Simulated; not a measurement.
# Os2Ga4, PBE: a self-consistent calculation at fixed positions

Program: an electronic-structure code (development build), plane waves with its own PAW datasets. The cell is strained, with displaced atoms. It was generated, and needn't be a real material.

## Input

Lengths are in Å, energies in eV and positions fractional. Keys for the starting density, mixing and convergence are left out.

```yaml
crystal:
  lattice:
    - [-0.004246, 4.847756, 0.001896]
    - [-0.002754, -2.422129, 4.465772]
    - [4.205792, 2.420187, -0.003647]
  atoms:
    - { symbol: Os, position: [0.988931, 0.983527, 0.000343] }
    - { symbol: Os, position: [0.259864, 0.492193, 0.514878] }
    - { symbol: Ga, position: [0.680662, 0.987102, 0.668435] }
    - { symbol: Ga, position: [0.372722, 0.043103, 0.30897] }
    - { symbol: Ga, position: [0.588765, 0.501961, 0.829764] }
    - { symbol: Ga, position: [0.900119, 0.478007, 0.163694] }
kpoints:
  mp_grid: { grid: [5, 4, 4], shift: [0.0, 0.0, 0.0] }
magnetization:
  spin_polarized: false
scf:
  occupations: { method: fermi_dirac }
  lower_state_search: "off"
hamiltonian:
  pseudopotentials: { kind: paw }
  xc: pbe
basis:
  ecutwfc: 420
```

## Result

- Free energy: -37901.3769 eV per cell, -6316.8961 eV per atom (its zero depends on the PAW datasets)
- Energy extrapolated to zero smearing: -37901.3739 eV per cell
- Valence electrons: 84
- k-points at the start of the run: 42
- Spin: not polarised

Electrons near each atom are the smooth valence density's integral over a sphere (radii in Å: Os 1.40, Ga 1.40). The spheres may overlap, only waves up to 11 Å⁻¹ are summed, and the values aren't ionic charges.

| Atom | Electrons |
|---|---|
| Os 1 | 14.81 |
| Os 2 | 14.82 |
| Ga 3 | 12.31 |
| Ga 4 | 12.34 |
| Ga 5 | 12.31 |
| Ga 6 | 12.33 |

Long-wave Fourier components of the smooth valence density, as its integral over the cell times exp(-iG·r), in electrons:

| h k l | d, Å | Re | Im |
|---|---|---|---|
| 0 1 0 | 4.467 | -0.38 | -2.69 |
| 0 0 1 | 4.208 | 1.57 | 0.67 |
| 1 0 0 | 3.806 | -1.36 | 2.94 |
| 1 -1 0 | 3.801 | 3.70 | 1.27 |
| 1 -1 1 | 3.800 | -4.21 | -0.96 |
| 1 0 1 | 3.798 | 3.19 | 3.80 |
| 0 1 -1 | 3.066 | 5.85 | 2.81 |
| 0 1 1 | 3.059 | -2.39 | -0.06 |
| 1 1 0 | 2.432 | -2.88 | 1.32 |
| 1 -2 1 | 2.429 | -4.13 | -4.43 |
| 1 1 1 | 2.428 | 0.10 | 1.15 |
| 1 -2 0 | 2.428 | 2.45 | -1.15 |
| 2 -1 1 | 2.424 | -0.02 | -1.01 |
| 1 0 -1 | 2.346 | 21.2 | 19.0 |

This state isn't known to be the ground state.
